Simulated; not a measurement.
# Ca2H2I2, r2SCAN: a self-consistent calculation at fixed positions

Program: an electronic-structure code (development build), plane waves with its own PAW datasets. The cell is a slab in vacuum. It was generated, and needn't be a real material.

## Input

Lengths are in Å, energies in eV and positions fractional. Keys for the starting density, mixing and convergence are left out.

```yaml
crystal:
  lattice:
    - [4.049838, 0.0, 0.0]
    - [-0.111695, -3.81143, 0.0]
    - [0.0, 0.0, 19.310329]
  atoms:
    - { symbol: Ca, position: [0.023052, 0.487246, 0.184113] }
    - { symbol: Ca, position: [0.530296, 0.0368, 0.039771] }
    - { symbol: H, position: [0.027874, 0.017884, 0.112002] }
    - { symbol: H, position: [0.505582, 0.481296, 0.114187] }
    - { symbol: I, position: [0.006531, 0.451265, 0.407153] }
    - { symbol: I, position: [0.502359, 0.965025, 0.245748] }
kpoints:
  mp_grid: { grid: [5, 5, 1], shift: [0.0, 0.5, 0.0] }
magnetization:
  spin_polarized: false
scf:
  occupations: { method: fermi_dirac, width: 0.0236 }
  lower_state_search: "off"
hamiltonian:
  pseudopotentials: { kind: paw }
  xc: r2scan
basis:
  ecutwfc: 500
```

## Result

- Free energy: -18734.6184 eV per cell, -3122.4364 eV per atom (its zero depends on the PAW datasets)
- Energy extrapolated to zero smearing: -18734.6132 eV per cell
- Valence electrons: 56
- k-points at the start of the run: 13
- Spin: not polarised

Electrons near each atom are the smooth valence density's integral over a sphere (radii in Å: Ca 1.40, H 0.66, I 1.40). The spheres may overlap, only waves up to 11 Å⁻¹ are summed, and the values aren't ionic charges.

| Atom | Electrons |
|---|---|
| Ca 1 | 8.47 |
| Ca 2 | 8.30 |
| H 3 | 0.65 |
| H 4 | 0.65 |
| I 5 | 14.91 |
| I 6 | 15.22 |

Long-wave Fourier components of the smooth valence density, as the integral over the cell of the density times exp(-iG·r), in electrons:

| h k l | d, Å | Re | Im |
|---|---|---|---|
| 0 0 1 | 19.310 | 1.27 | -38.7 |
| 0 0 2 | 9.655 | -7.60 | 0.71 |
| 0 0 3 | 6.437 | -1.57 | -4.54 |
| 0 0 4 | 4.828 | 5.54 | 11.9 |
| 1 0 0 | 4.048 | -0.01 | -0.18 |
| 1 0 1 | 3.962 | -15.0 | 2.33 |
| 1 0 -1 | 3.962 | -13.5 | -0.03 |
| 0 0 5 | 3.862 | 19.6 | -17.1 |
| 0 1 0 | 3.811 | 0.03 | -3.24 |
| 0 1 1 | 3.739 | 12.9 | 0.26 |
| 0 1 -1 | 3.739 | 13.6 | 2.28 |
| 1 0 2 | 3.733 | 6.89 | 11.2 |
| 1 0 -2 | 3.733 | 6.43 | -8.58 |
| 0 1 2 | 3.545 | -3.92 | -13.9 |

This state isn't known to be the ground state.
